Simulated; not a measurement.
# Ge, r2SCAN: a self-consistent calculation at fixed positions

Program: an electronic-structure code (development build), plane waves with its own PAW datasets. The system is an isolated atom, molecule or cluster in a periodic box.

## Input

Lengths are in Å, energies in eV and positions fractional. Keys for the starting density, mixing and convergence are left out.

```yaml
crystal:
  lattice:
    - [11.320118, 0.0, 0.0]
    - [0.0, 9.701522, 0.0]
    - [0.0, 0.0, 11.234136]
  atoms:
    - { symbol: Ge, position: [0.032409, 0.647668, 0.352879] }
kpoints:
  mp_grid: { grid: [1, 1, 1], shift: [0.0, 0.0, 0.0] }
magnetization:
  spin_polarized: false
scf:
  occupations: { method: methfessel_paxton, width: 0.0335 }
  lower_state_search: "off"
hamiltonian:
  pseudopotentials: { kind: paw }
  xc: r2scan
basis:
  ecutwfc: 500
```

## Result

- Free energy: -4297.8252 eV per cell, -4297.8252 eV per atom (its zero depends on the PAW datasets)
- Energy extrapolated to zero smearing: -4297.8190 eV per cell
- Valence electrons: 14
- k-points at the start of the run: 1
- Spin: not polarised

Electrons near each atom are the smooth valence density's integral over a sphere (radii in Å: Ge 1.40). The spheres may overlap, only waves up to 11 Å⁻¹ are summed, and the values aren't ionic charges.

| Atom | Electrons |
|---|---|
| Ge 1 | 12.31 |

Long-wave Fourier components of the smooth valence density, as its integral over the cell times exp(-iG·r), in electrons:

| h k l | d, Å | Re | Im |
|---|---|---|---|
| 1 0 0 | 11.320 | 13.2 | -2.73 |
| 0 0 1 | 11.234 | -8.12 | -10.8 |
| 0 1 0 | 9.701 | -7.99 | 10.7 |
| 1 0 1 | 7.974 | -9.78 | -8.59 |
| 1 0 -1 | 7.974 | -5.58 | 11.8 |
| 1 1 0 | 7.366 | -5.48 | 11.7 |
| 1 -1 0 | 7.366 | -9.64 | -8.53 |
| 0 1 1 | 7.343 | 12.9 | -0.04 |
| 0 1 -1 | 7.343 | -3.57 | -12.4 |
| 1 1 1 | 6.160 | 12.2 | -2.56 |
| 1 1 -1 | 6.160 | -5.81 | -11.0 |
| 1 -1 1 | 6.160 | -0.97 | 12.4 |
| 1 -1 -1 | 6.160 | 12.2 | -2.48 |
| 2 0 0 | 5.660 | 11.2 | -4.84 |

This state isn't known to be the ground state.
